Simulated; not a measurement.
# As4BrO6K, a composed functional: a self-consistent calculation at fixed positions

Program: an electronic-structure code (development build), plane waves with its own PAW datasets. The cell is strained, with displaced atoms. It was generated, and needn't be a real material.

## Input

Lengths are in Å, energies in eV and positions fractional. Keys for the starting density, mixing and convergence are left out.

```yaml
crystal:
  lattice:
    - [2.583705, 4.40623, -0.006816]
    - [-2.576625, 4.402142, 0.031161]
    - [-0.064762, 0.023969, 8.667709]
  atoms:
    - { symbol: As, position: [0.333313, 0.33987, 0.18864] }
    - { symbol: As, position: [0.656583, 0.668443, 0.203882] }
    - { symbol: As, position: [0.330934, 0.312141, 0.806303] }
    - { symbol: As, position: [0.653074, 0.676912, 0.811393] }
    - { symbol: Br, position: [0.03059, 0.973895, 0.004549] }
    - { symbol: O, position: [0.540604, 0.467723, 0.320472] }
    - { symbol: O, position: [0.492649, 0.006958, 0.315119] }
    - { symbol: O, position: [0.989804, 0.480775, 0.309467] }
    - { symbol: O, position: [0.015159, 0.528877, 0.657773] }
    - { symbol: O, position: [0.485974, 0.982738, 0.670105] }
    - { symbol: O, position: [0.480559, 0.469794, 0.670938] }
    - { symbol: K, position: [0.005505, 0.973504, 0.499328] }
kpoints:
  mp_grid: { grid: [4, 4, 2], shift: [0.0, 0.0, 0.0] }
magnetization:
  spin_polarized: false
scf:
  occupations: { method: fermi_dirac, width: 0.0208 }
  lower_state_search: "off"
hamiltonian:
  pseudopotentials: { kind: paw }
  xc: { exchange: rpw86, correlation: pbe }
basis:
  ecutwfc: 420
```

## Result

- Free energy: -27364.4325 eV per cell, -2280.3694 eV per atom (its zero depends on the PAW datasets)
- Energy extrapolated to zero smearing: -27364.4325 eV per cell
- Valence electrons: 112
- k-points at the start of the run: 20
- Spin: not polarised

Electrons near each atom are the smooth valence density's integral over a sphere (radii in Å: As 1.40, Br 1.40, O 0.95, K 1.40). The spheres may overlap, only waves up to 11 Å⁻¹ are summed, and the values aren't ionic charges.

| Atom | Electrons |
|---|---|
| As 1 | 14.72 |
| As 2 | 15.54 |
| As 3 | 14.76 |
| As 4 | 14.22 |
| Br 5 | 6.05 |
| O 6 | 5.79 |
| O 7 | 5.77 |
| O 8 | 5.79 |
| O 9 | 5.57 |
| O 10 | 5.70 |
| O 11 | 5.66 |
| K 12 | 7.83 |

Long-wave Fourier components of the smooth valence density, as its integral over the cell times exp(-iG·r), in electrons:

| h k l | d, Å | Re | Im |
|---|---|---|---|
| 0 0 1 | 8.667 | 1.72 | -1.39 |
| 1 0 0 | 4.455 | -24.5 | -2.33 |
| 0 1 0 | 4.449 | -21.3 | 0.44 |
| 1 1 0 | 4.404 | -23.4 | 0.29 |
| 0 0 2 | 4.333 | -43.0 | -1.27 |
| 0 1 1 | 3.983 | -5.77 | 2.04 |
| 1 0 -1 | 3.979 | -9.43 | -1.05 |
| 1 0 1 | 3.946 | -2.97 | -1.61 |
| 1 1 1 | 3.935 | -7.93 | -2.79 |
| 0 1 -1 | 3.933 | -3.66 | -2.91 |
| 1 1 -1 | 3.917 | -3.30 | 0.20 |
| 0 1 2 | 3.129 | 27.6 | 3.34 |
| 1 0 -2 | 3.122 | 33.6 | 0.00 |
| 1 1 2 | 3.098 | 33.3 | 1.49 |

This state isn't known to be the ground state.
